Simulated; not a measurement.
# NiO5Ca2La2Se, r2SCAN +U: a self-consistent calculation at fixed positions

Program: an electronic-structure code (development build), plane waves with its own PAW datasets. The cell is a stack of two films. It was generated, and needn't be a real material.

## Input

Lengths are in Å, energies in eV and positions fractional. Keys for the starting density, mixing and convergence are left out.

```yaml
crystal:
  lattice:
    - [3.625727, -0.020455, 0.018626]
    - [-0.502209, 8.905348, -0.033373]
    - [0.036476, -0.024844, 7.102454]
  atoms:
    - { symbol: Ni, position: [0.68005, 0.800605, 0.081236] }
    - { symbol: O, position: [0.208785, 0.825815, 0.316098] }
    - { symbol: O, position: [0.824053, 0.975148, 0.063357] }
    - { symbol: Ca, position: [0.339065, 0.051911, 0.262422] }
    - { symbol: Ca, position: [0.224714, 0.617954, 0.41943] }
    - { symbol: O, position: [0.735755, 0.652154, 0.165768] }
    - { symbol: La, position: [0.494061, 0.144031, 0.740038] }
    - { symbol: La, position: [0.997021, 0.566904, 0.871018] }
    - { symbol: O, position: [0.488628, 0.477297, 0.741629] }
    - { symbol: O, position: [0.00367, 0.238672, 0.884129] }
    - { symbol: Se, position: [0.997579, 0.856201, 0.592781] }
kpoints:
  mp_grid: { grid: [5, 2, 3], shift: [0.5, 0.5, 0.5] }
magnetization:
  spin_polarized: true
scf:
  occupations: { method: fermi_dirac }
hamiltonian:
  pseudopotentials: { kind: paw }
  xc: r2scan
  hubbard:
    projectors: all-electron-ortho-atomic
    sites: [{ species: Ni, l: d, u_eff: 2.57 }]
basis:
  ecutwfc: 500
```

## Result

- Free energy: -30344.2234 eV per cell, -2758.5658 eV per atom (its zero depends on the PAW datasets)
- Energy extrapolated to zero smearing: -30344.1937 eV per cell
- Valence electrons: 106
- k-points at the start of the run: 15
- Spin: collinear
- Total spin moment of the cell: about 1.8 μB

Electrons near each atom are the smooth valence density's integral over a sphere (radii in Å: Ni 1.38, O 0.95, Ca 1.40, La 1.40, Se 1.40). The spheres may overlap, only waves up to 11 Å⁻¹ are summed, and the values aren't ionic charges. The spin moments are the program's own, from other spheres that don't overlap.

| Atom | Electrons | Spin moment, μB |
|---|---|---|
| Ni 1 | 20.02 | 0.84 |
| O 2 | 5.68 | -0.06 |
| O 3 | 5.80 | 0.11 |
| Ca 4 | 8.61 | 0.02 |
| Ca 5 | 8.72 | 0.00 |
| O 6 | 6.04 | 0.08 |
| La 7 | 8.25 | 0.03 |
| La 8 | 8.41 | 0.00 |
| O 9 | 5.73 | 0.02 |
| O 10 | 5.67 | 0.01 |
| Se 11 | 15.10 | -0.07 |

Eigenvalues of the Hubbard occupation matrices (spin up; spin down):

- Ni 1 3d: 0.78 0.97 0.97 0.98 0.99; 0.29 0.57 0.92 0.96 0.98

Long-wave Fourier components of the smooth valence density, as its integral over the cell times exp(-iG·r), in electrons:

| h k l | d, Å | Re | Im |
|---|---|---|---|
| 0 1 0 | 8.902 | 13.7 | 32.3 |
| 0 0 1 | 7.102 | 9.78 | -0.51 |
| 0 1 -1 | 5.571 | -19.3 | 9.09 |
| 0 1 1 | 5.533 | 18.4 | -10.6 |
| 0 2 0 | 4.451 | -6.48 | 0.99 |
| 0 2 -1 | 3.783 | -3.50 | -6.06 |
| 0 2 1 | 3.760 | -7.43 | 1.72 |
| 1 0 0 | 3.619 | 6.68 | 5.72 |
| 0 0 2 | 3.551 | -2.73 | -12.3 |
| 1 -1 0 | 3.427 | 13.1 | -4.61 |
| 0 1 -2 | 3.306 | -17.3 | 30.5 |
| 0 1 2 | 3.291 | 22.3 | -2.39 |
| 1 1 0 | 3.282 | -8.03 | 10.4 |
| 1 0 1 | 3.237 | -6.37 | 32.2 |

This state isn't known to be the ground state.
